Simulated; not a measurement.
# Ho2Au6, PBE: a self-consistent calculation at fixed positions

Program: an electronic-structure code (development build), plane waves with its own PAW datasets. The cell matches entry 1510499 of the Crystallography Open Database, at 1.049 times its volume per atom.

## Input

Lengths are in Å, energies in eV and positions fractional. Keys for the starting density, mixing and convergence are left out.

```yaml
crystal:
  lattice:
    - [6.15670101, 0.0, 0.0]
    - [0.0, 5.04541028, 0.0]
    - [0.0, 0.0, 5.16773557]
  atoms:
    - { symbol: Ho, position: [0.0, 0.0, 0.655], spin: 4.0 }
    - { symbol: Ho, position: [0.5, 0.5, 0.345], spin: -4.0 }
    - { symbol: Au, position: [0.25, 0.0, 0.155] }
    - { symbol: Au, position: [0.75, 0.0, 0.155] }
    - { symbol: Au, position: [0.75, 0.5, 0.845] }
    - { symbol: Au, position: [0.25, 0.5, 0.845] }
    - { symbol: Au, position: [0.0, 0.5, 0.345] }
    - { symbol: Au, position: [0.5, 0.0, 0.655] }
kpoints:
  mp_grid: { grid: [3, 4, 4], shift: [0.0, 0.5, 0.0] }
magnetization:
  spin_polarized: true
scf:
  occupations: { method: fermi_dirac }
hamiltonian:
  pseudopotentials: { kind: paw }
  xc: pbe
basis:
  ecutwfc: 420
```

## Result

- Free energy: -101539.9397 eV per cell, -12692.4925 eV per atom (its zero depends on the PAW datasets)
- Energy extrapolated to zero smearing: -101539.8215 eV per cell
- Valence electrons: 156
- k-points at the start of the run: 24 (the crystal's symmetry wasn't imposed)
- Spin: collinear
- Total spin moment of the cell: about 0.0 μB

Electrons near each atom are the smooth valence density's integral over a sphere (radii in Å: Ho 1.40, Au 1.40). The spheres may overlap, only waves up to 11 Å⁻¹ are summed, and the values aren't ionic charges. The spin moments are the program's own, from other spheres that don't overlap.

| Atom | Electrons | Spin moment, μB |
|---|---|---|
| Ho 1 | 18.90 | 3.62 |
| Ho 2 | 18.90 | -3.62 |
| Au 3 | 17.84 | 0.00 |
| Au 4 | 17.84 | 0.00 |
| Au 5 | 17.84 | 0.00 |
| Au 6 | 17.84 | 0.00 |
| Au 7 | 17.83 | 0.00 |
| Au 8 | 17.83 | 0.00 |

Long-wave Fourier components of the smooth valence density, as its integral over the cell times exp(-iG·r), in electrons:

| h k l | d, Å | Re | Im |
|---|---|---|---|
| 0 0 1 | 5.168 | -1.81 | 0.00 |
| 1 0 1 | 3.958 | 0.00 | 2.60 |
| 1 0 -1 | 3.958 | 0.00 | -2.60 |
| 1 1 0 | 3.902 | 3.18 | 0.00 |
| 1 -1 0 | 3.902 | 3.19 | 0.00 |
| 0 1 1 | 3.610 | 0.00 | 2.56 |
| 0 1 -1 | 3.610 | 0.00 | -2.56 |
| 1 1 1 | 3.114 | -1.90 | 0.00 |
| 1 1 -1 | 3.114 | -1.90 | 0.00 |
| 1 -1 1 | 3.114 | -1.90 | 0.00 |
| 1 -1 -1 | 3.114 | -1.90 | 0.00 |
| 2 0 0 | 3.078 | 3.56 | 0.00 |
| 2 0 1 | 2.645 | -48.7 | 0.00 |
| 2 0 -1 | 2.645 | -48.7 | 0.00 |

This state isn't known to be the ground state. An open f shell has many self-consistent states, and a run often ends in a higher one.
